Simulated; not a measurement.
# Ge4Zr2, a composed functional: a self-consistent calculation at fixed positions

Program: an electronic-structure code (development build), plane waves with its own PAW datasets. The cell matches entry 2310672 of the Crystallography Open Database, at 1.044 times its volume per atom.

## Input

Lengths are in Å, energies in eV and positions fractional. Keys for the starting density, mixing and convergence are left out.

```yaml
crystal:
  lattice:
    - [3.84432, 0.0, 0.0]
    - [1.92216, -7.596217, 0.0]
    - [0.0, 0.0, -3.815203]
  atoms:
    - { symbol: Ge, position: [0.75, 0.5, 0.75] }
    - { symbol: Ge, position: [0.25, 0.5, 0.25] }
    - { symbol: Zr, position: [0.106, 0.788, 0.75] }
    - { symbol: Zr, position: [0.894, 0.212, 0.25] }
    - { symbol: Ge, position: [0.441, 0.118, 0.75] }
    - { symbol: Ge, position: [0.559, 0.882, 0.25] }
kpoints:
  mp_grid: { grid: [3, 2, 3], shift: [0, 0, 0] }
magnetization:
  spin_polarized: false
scf:
  occupations: { method: fermi_dirac }
hamiltonian:
  pseudopotentials: { kind: paw }
  xc:
    exchange: pbe
    correlation: pbe
    exx: { coeff: 0.419, omega: 0.271 }
basis:
  ecutwfc: 420
```

## Result

The hybrid ran on the mesh above. Its free energy and density were then corrected to a 5×3×5 mesh, by adding the change that a PBE run showed between the two meshes.

- Free energy: -25565.2837 eV per cell, -4260.8806 eV per atom (its zero depends on the PAW datasets)
- Valence electrons: 80
- k-points at the start of the run: 8
- Spin: not polarised

Electrons near each atom are the smooth valence density's integral over a sphere (radii in Å: Ge 1.40, Zr 1.40). The spheres may overlap, only waves up to 11 Å⁻¹ are summed, and the values aren't ionic charges.

| Atom | Electrons |
|---|---|
| Ge 1 | 13.04 |
| Ge 2 | 13.04 |
| Zr 3 | 9.97 |
| Zr 4 | 9.97 |
| Ge 5 | 13.14 |
| Ge 6 | 13.14 |

Long-wave Fourier components of the smooth valence density, as its integral over the cell times exp(-iG·r), in electrons:

| h k l | d, Å | Re | Im |
|---|---|---|---|
| 0 1 0 | 7.596 | -1.90 | 0.00 |
| 0 2 0 | 3.798 | 10.3 | 0.00 |
| 1 0 0 | 3.727 | -8.61 | 0.00 |
| 1 1 0 | 3.727 | -8.61 | 0.00 |
| 0 1 1 | 3.409 | 0.97 | 0.00 |
| 0 1 -1 | 3.409 | -0.97 | 0.00 |
| 1 2 0 | 3.062 | -13.6 | 0.00 |
| 1 -1 0 | 3.062 | -13.6 | 0.00 |
| 0 2 1 | 2.692 | 13.5 | 0.00 |
| 0 2 -1 | 2.692 | -13.5 | 0.00 |
| 1 0 1 | 2.666 | -5.31 | 0.00 |
| 1 0 -1 | 2.666 | 5.31 | 0.00 |
| 1 1 1 | 2.666 | 5.31 | 0.00 |
| 1 1 -1 | 2.666 | -5.31 | 0.00 |

This state isn't known to be the ground state.
